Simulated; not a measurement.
# S4GaAlCd, a composed functional: a self-consistent calculation at fixed positions

Program: an electronic-structure code (development build), plane waves with its own PAW datasets. The cell is a known structure type with other elements put in, at an estimated volume, with no exact symmetry. It was generated, and needn't be a real material.

## Input

Lengths are in Å, energies in eV and positions fractional. Keys for the starting density, mixing and convergence are left out.

```yaml
crystal:
  lattice:
    - [3.86073562, -0.00079609, -0.03194936]
    - [-1.93105752, 3.3590849, 0.00201269]
    - [-0.10384591, -0.05240191, 12.41788952]
  atoms:
    - { symbol: S, position: [0.003637, 0.006361, 0.337484] }
    - { symbol: S, position: [0.338157, 0.656852, 0.105388] }
    - { symbol: Ga, position: [0.344376, 0.665291, 0.282303] }
    - { symbol: Al, position: [0.337858, 0.671849, 0.803092] }
    - { symbol: Cd, position: [0.008463, 0.001038, 0.540242] }
    - { symbol: S, position: [0.667318, 0.318568, 0.92179] }
    - { symbol: S, position: [0.335716, 0.678314, 0.60942] }
kpoints:
  mp_grid: { grid: [5, 5, 2], shift: [0.5, 0.5, 0.5] }
magnetization:
  spin_polarized: false
scf:
  occupations: { method: fermi_dirac, width: 0.013 }
  lower_state_search: "off"
hamiltonian:
  pseudopotentials: { kind: paw }
  xc: { exchange: { slater: 0.62, rpbe: 0.38 }, correlation: pbesol }
basis:
  ecutwfc: 420
```

## Result

- Free energy: -15891.1119 eV per cell, -2270.1588 eV per atom (its zero depends on the PAW datasets)
- Energy extrapolated to zero smearing: -15891.1114 eV per cell
- Valence electrons: 60
- k-points at the start of the run: 25
- Spin: not polarised

Electrons near each atom are the smooth valence density's integral over a sphere (radii in Å: S 1.32, Ga 1.40, Al 1.40, Cd 1.40). The spheres may overlap, only waves up to 11 Å⁻¹ are summed, and the values aren't ionic charges.

| Atom | Electrons |
|---|---|
| S 1 | 5.40 |
| S 2 | 5.09 |
| Ga 3 | 12.33 |
| Al 4 | 1.74 |
| Cd 5 | 19.01 |
| S 6 | 4.97 |
| S 7 | 5.51 |

Long-wave Fourier components of the smooth valence density, as its integral over the cell times exp(-iG·r), in electrons:

| h k l | d, Å | Re | Im |
|---|---|---|---|
| 0 0 1 | 12.416 | -18.2 | -7.08 |
| 0 0 2 | 6.208 | 6.18 | -4.21 |
| 0 0 3 | 4.139 | -2.31 | 22.2 |
| 0 1 0 | 3.359 | 8.04 | 11.1 |
| 1 -1 0 | 3.348 | 8.28 | 11.4 |
| 1 0 0 | 3.346 | 7.08 | -11.9 |
| 0 1 -1 | 3.249 | -24.1 | -8.82 |
| 1 0 -1 | 3.246 | -7.31 | -0.73 |
| 1 -1 -1 | 3.241 | -24.9 | -6.47 |
| 0 1 1 | 3.235 | -7.13 | 1.23 |
| 1 -1 1 | 3.224 | -6.30 | 0.74 |
| 1 0 1 | 3.216 | -23.5 | 9.53 |
| 0 0 4 | 3.104 | 5.70 | -20.8 |
| 1 0 -2 | 2.969 | 17.3 | 11.4 |

This state isn't known to be the ground state.
